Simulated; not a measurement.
# PdCs2I5, PBE +U: a self-consistent calculation at fixed positions

Program: an electronic-structure code (development build), plane waves with its own PAW datasets. The cell is a crystal's, with a point defect. It was generated, and needn't be a real material.

## Input

Lengths are in Å, energies in eV and positions fractional. Keys for the starting density, mixing and convergence are left out.

```yaml
crystal:
  lattice:
    - [-4.560916, 4.368336, 4.533232]
    - [4.56866, -4.52691, 4.694997]
    - [4.533649, 4.499643, -4.687464]
  atoms:
    - { symbol: Pd, position: [0.954704, 0.962654, 0.989915] }
    - { symbol: Cs, position: [0.764138, 0.295877, 0.520627] }
    - { symbol: Cs, position: [0.255276, 0.765512, 0.509422] }
    - { symbol: I, position: [0.771249, 0.795178, 0.59923] }
    - { symbol: I, position: [0.822754, 0.165636, 0.058494] }
    - { symbol: I, position: [0.228863, 0.205752, 0.437232] }
    - { symbol: I, position: [0.229273, 0.80602, 0.015317] }
    - { symbol: I, position: [0.317981, 0.287597, 0.982127] }
kpoints:
  mp_grid: { grid: [3, 3, 3], shift: [0.5, 0.5, 0.5] }
magnetization:
  spin_polarized: false
scf:
  occupations: { method: gaussian, width: 0.1752 }
  lower_state_search: "off"
hamiltonian:
  pseudopotentials: { kind: paw }
  xc: pbe
  hubbard:
    projectors: all-electron-ortho-atomic
    sites: [{ species: Pd, l: d, u_eff: 1.27 }]
total_charge: -2
basis:
  ecutwfc: 420
```

## Result

- Free energy: -55872.5932 eV per cell, -6984.0742 eV per atom (its zero depends on the PAW datasets)
- Energy extrapolated to zero smearing: -55872.5494 eV per cell
- Valence electrons: 123
- k-points at the start of the run: 14
- Spin: not polarised

Electrons near each atom are the smooth valence density's integral over a sphere (radii in Å: Pd 1.40, Cs 1.40, I 1.40). The spheres may overlap, only waves up to 11 Å⁻¹ are summed, and the values aren't ionic charges.

| Atom | Electrons |
|---|---|
| Pd 1 | 17.80 |
| Cs 2 | 6.72 |
| Cs 3 | 6.72 |
| I 4 | 15.25 |
| I 5 | 15.51 |
| I 6 | 15.18 |
| I 7 | 15.19 |
| I 8 | 15.16 |

Eigenvalues of the Hubbard occupation matrices (for one spin):

- Pd 1 4d: 0.82 0.98 0.98 0.99 0.99

Long-wave Fourier components of the smooth valence density, as its integral over the cell times exp(-iG·r), in electrons:

| h k l | d, Å | Re | Im |
|---|---|---|---|
| 0 1 -1 | 6.505 | 34.0 | -5.62 |
| 0 1 0 | 6.484 | 32.1 | -9.64 |
| 1 0 -1 | 6.474 | 23.8 | -7.88 |
| 1 -1 0 | 6.370 | 25.9 | 1.82 |
| 0 0 1 | 6.331 | 20.8 | 0.14 |
| 1 0 0 | 6.284 | 22.0 | -10.6 |
| 1 1 -1 | 4.612 | 45.1 | 24.9 |
| 1 -1 -1 | 4.551 | -5.34 | -3.83 |
| 1 -1 1 | 4.432 | -1.59 | 11.7 |
| 0 2 -1 | 3.782 | 22.8 | 7.16 |
| 1 1 -2 | 3.771 | 14.5 | 17.9 |
| 1 -2 0 | 3.739 | 3.15 | 17.3 |
| 1 0 -2 | 3.719 | -11.8 | -11.4 |
| 1 -2 1 | 3.709 | -7.09 | 22.2 |

This state isn't known to be the ground state.
